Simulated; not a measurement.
# MgInF5, a composed functional: a self-consistent calculation at fixed positions

Program: an electronic-structure code (development build), plane waves with its own PAW datasets. The cell is a known structure type with other elements put in, at an estimated volume, with no exact symmetry. It was generated, and needn't be a real material.

## Input

Lengths are in Å, energies in eV and positions fractional. Keys for the starting density, mixing and convergence are left out.

```yaml
crystal:
  lattice:
    - [0.06043345, -0.08505367, 3.88600204]
    - [3.75134227, -3.26206921, 2.07848153]
    - [3.81899764, 3.4141102, -1.95451048]
  atoms:
    - { symbol: Mg, position: [0.0209, 0.996081, 0.001214] }
    - { symbol: In, position: [0.991405, 0.501088, 0.488619] }
    - { symbol: F, position: [0.988129, 0.734213, 0.740125] }
    - { symbol: F, position: [0.011436, 0.259567, 0.259954] }
    - { symbol: F, position: [0.49902, 0.521551, 0.495992] }
    - { symbol: F, position: [0.677037, 0.795568, 0.185687] }
    - { symbol: F, position: [0.267616, 0.232119, 0.787899] }
kpoints:
  mp_grid: { grid: [6, 4, 4], shift: [0.0, 0.5, 0.0] }
magnetization:
  spin_polarized: false
scf:
  occupations: { method: fermi_dirac }
  lower_state_search: "off"
hamiltonian:
  pseudopotentials: { kind: paw }
  xc: { exchange: slater, correlation: lda }
basis:
  ecutwfc: 420
```

## Result

- Free energy: -11330.9947 eV per cell, -1618.7135 eV per atom (its zero depends on the PAW datasets)
- Energy extrapolated to zero smearing: -11330.9947 eV per cell
- Valence electrons: 58
- k-points at the start of the run: 48
- Spin: not polarised

Electrons near each atom are the smooth valence density's integral over a sphere (radii in Å: Mg 1.40, In 1.40, F 0.96). The spheres may overlap, only waves up to 11 Å⁻¹ are summed, and the values aren't ionic charges.

| Atom | Electrons |
|---|---|
| Mg 1 | 9.03 |
| In 2 | 13.23 |
| F 3 | 6.81 |
| F 4 | 6.84 |
| F 5 | 6.82 |
| F 6 | 6.73 |
| F 7 | 6.76 |

Long-wave Fourier components of the smooth valence density, as its integral over the cell times exp(-iG·r), in electrons:

| h k l | d, Å | Re | Im |
|---|---|---|---|
| 0 0 1 | 5.068 | -5.05 | -0.59 |
| 0 1 0 | 4.868 | -6.67 | 0.92 |
| 0 1 1 | 3.781 | 22.3 | -0.25 |
| 1 1 0 | 3.501 | -8.75 | -3.03 |
| 1 1 -1 | 3.412 | 18.7 | 0.20 |
| 1 0 -1 | 3.408 | -6.66 | -1.96 |
| 0 1 -1 | 3.291 | 22.7 | 0.60 |
| 1 0 0 | 3.279 | 17.7 | -1.13 |
| 1 2 0 | 2.543 | -2.57 | 0.63 |
| 1 1 1 | 2.539 | -5.56 | -0.35 |
| 0 0 2 | 2.534 | 0.26 | -0.22 |
| 1 0 -2 | 2.523 | -5.31 | -1.17 |
| 1 1 -2 | 2.439 | 13.4 | -1.48 |
| 0 2 0 | 2.434 | -0.90 | 0.12 |

This state isn't known to be the ground state.
